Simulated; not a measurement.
# Ti6Ag2, a composed functional: a self-consistent calculation at fixed positions

Program: an electronic-structure code (development build), plane waves with its own PAW datasets. The cell is strained, with displaced atoms. It was generated, and needn't be a real material.

## Input

Lengths are in Å, energies in eV and positions fractional. Keys for the starting density, mixing and convergence are left out.

```yaml
crystal:
  lattice:
    - [4.220307, 0.04462, 0.042339]
    - [0.04462, 4.340192, -0.080339]
    - [0.079885, -0.151583, 7.944814]
  atoms:
    - { symbol: Ti, position: [0.037717, 0.464627, 0.275794] }
    - { symbol: Ti, position: [0.968443, 0.524309, 0.755532] }
    - { symbol: Ti, position: [0.495285, 0.023329, 0.2339] }
    - { symbol: Ti, position: [0.524901, 0.972829, 0.761829] }
    - { symbol: Ag, position: [0.998596, 0.983447, 0.002339] }
    - { symbol: Ag, position: [0.016326, 0.998421, 0.503597] }
    - { symbol: Ti, position: [0.513033, 0.535596, 0.004857] }
    - { symbol: Ti, position: [0.497808, 0.524859, 0.505736] }
kpoints:
  mp_grid: { grid: [4, 4, 3], shift: [0.5, 0.5, 0.0] }
magnetization:
  spin_polarized: false
scf:
  occupations: { method: fermi_dirac }
  lower_state_search: "off"
hamiltonian:
  pseudopotentials: { kind: paw }
  xc: { exchange: b88, correlation: pbe }
basis:
  ecutwfc: 420
```

## Result

- Free energy: -30247.3992 eV per cell, -3780.9249 eV per atom (its zero depends on the PAW datasets)
- Energy extrapolated to zero smearing: -30247.1758 eV per cell
- Valence electrons: 110
- k-points at the start of the run: 24
- Spin: not polarised

Electrons near each atom are the smooth valence density's integral over a sphere (radii in Å: Ti 1.40, Ag 1.40). The spheres may overlap, only waves up to 11 Å⁻¹ are summed, and the values aren't ionic charges.

| Atom | Electrons |
|---|---|
| Ti 1 | 10.83 |
| Ti 2 | 10.85 |
| Ti 3 | 10.82 |
| Ti 4 | 10.84 |
| Ag 5 | 18.29 |
| Ag 6 | 18.24 |
| Ti 7 | 10.86 |
| Ti 8 | 10.83 |

Long-wave Fourier components of the smooth valence density, as its integral over the cell times exp(-iG·r), in electrons:

| h k l | d, Å | Re | Im |
|---|---|---|---|
| 0 0 1 | 7.939 | 0.54 | 0.37 |
| 0 1 0 | 4.337 | 12.8 | 4.89 |
| 1 0 0 | 4.219 | 12.0 | 0.00 |
| 0 0 2 | 3.970 | 12.8 | 0.69 |
| 0 1 -1 | 3.868 | 8.64 | 2.49 |
| 1 0 1 | 3.758 | -7.73 | 3.22 |
| 0 1 1 | 3.747 | -3.31 | 2.10 |
| 1 0 -1 | 3.694 | 2.75 | 2.56 |
| 1 1 0 | 3.057 | 10.4 | -2.52 |
| 1 -1 0 | 2.992 | 12.2 | 1.43 |
| 0 1 -2 | 2.985 | 10.4 | 7.48 |
| 1 0 2 | 2.921 | 11.2 | 1.69 |
| 0 1 2 | 2.874 | 10.7 | 1.19 |
| 1 1 -1 | 2.864 | -2.02 | 1.41 |

This state isn't known to be the ground state.
